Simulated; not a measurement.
# Cu2Y, PBE: a self-consistent calculation at fixed positions

Program: an electronic-structure code (development build), plane waves with its own PAW datasets. The cell is a known structure type with other elements put in, at an estimated volume. It was generated, and needn't be a real material.

## Input

Lengths are in Å, energies in eV and positions fractional. Keys for the starting density, mixing and convergence are left out.

```yaml
crystal:
  lattice:
    - [0.0, 4.009192, 0.0]
    - [4.009192, 0.0, 0.0]
    - [2.004596, 2.004596, -4.871767]
  atoms:
    - { symbol: Cu, position: [0.75, 0.25, 0.5] }
    - { symbol: Cu, position: [0.25, 0.75, 0.5] }
    - { symbol: "Y", position: [0.0, 0.0, 0.0] }
kpoints:
  mp_grid: { grid: [5, 5, 4], shift: [0.5, 0.5, 0.0] }
magnetization:
  spin_polarized: false
scf:
  occupations: { method: gaussian, width: 0.0914 }
  lower_state_search: "off"
hamiltonian:
  pseudopotentials: { kind: paw }
  xc: pbe
basis:
  ecutwfc: 420
```

## Result

- Free energy: -17098.0442 eV per cell, -5699.3481 eV per atom (its zero depends on the PAW datasets)
- Energy extrapolated to zero smearing: -17098.0387 eV per cell
- Valence electrons: 49
- k-points at the start of the run: 33
- Spin: not polarised

Electrons near each atom are the smooth valence density's integral over a sphere (radii in Å: Cu 1.40, Y 1.40). The spheres may overlap, only waves up to 11 Å⁻¹ are summed, and the values aren't ionic charges.

| Atom | Electrons |
|---|---|
| Cu 1 | 18.12 |
| Cu 2 | 18.12 |
| Y 3 | 8.67 |

Long-wave Fourier components of the smooth valence density, as the integral over the cell of the density times exp(-iG·r), in electrons:

| h k l | d, Å | Re | Im |
|---|---|---|---|
| 0 0 1 | 4.872 | -26.3 | 0.00 |
| 0 1 0 | 3.708 | 6.33 | 0.00 |
| 0 1 1 | 3.708 | 6.33 | 0.00 |
| 1 0 0 | 3.708 | 6.33 | 0.00 |
| 1 0 1 | 3.708 | 6.33 | 0.00 |
| 1 1 1 | 2.835 | -23.3 | 0.00 |
| 1 -1 0 | 2.835 | -23.3 | 0.00 |
| 0 1 2 | 2.524 | 4.20 | 0.00 |
| 0 1 -1 | 2.524 | 4.20 | 0.00 |
| 1 0 2 | 2.524 | 4.20 | 0.00 |
| 1 0 -1 | 2.524 | 4.20 | 0.00 |
| 1 1 0 | 2.450 | 30.1 | 0.00 |
| 1 1 2 | 2.450 | 30.1 | 0.00 |
| 1 -1 1 | 2.450 | 30.1 | 0.00 |

This state isn't known to be the ground state.
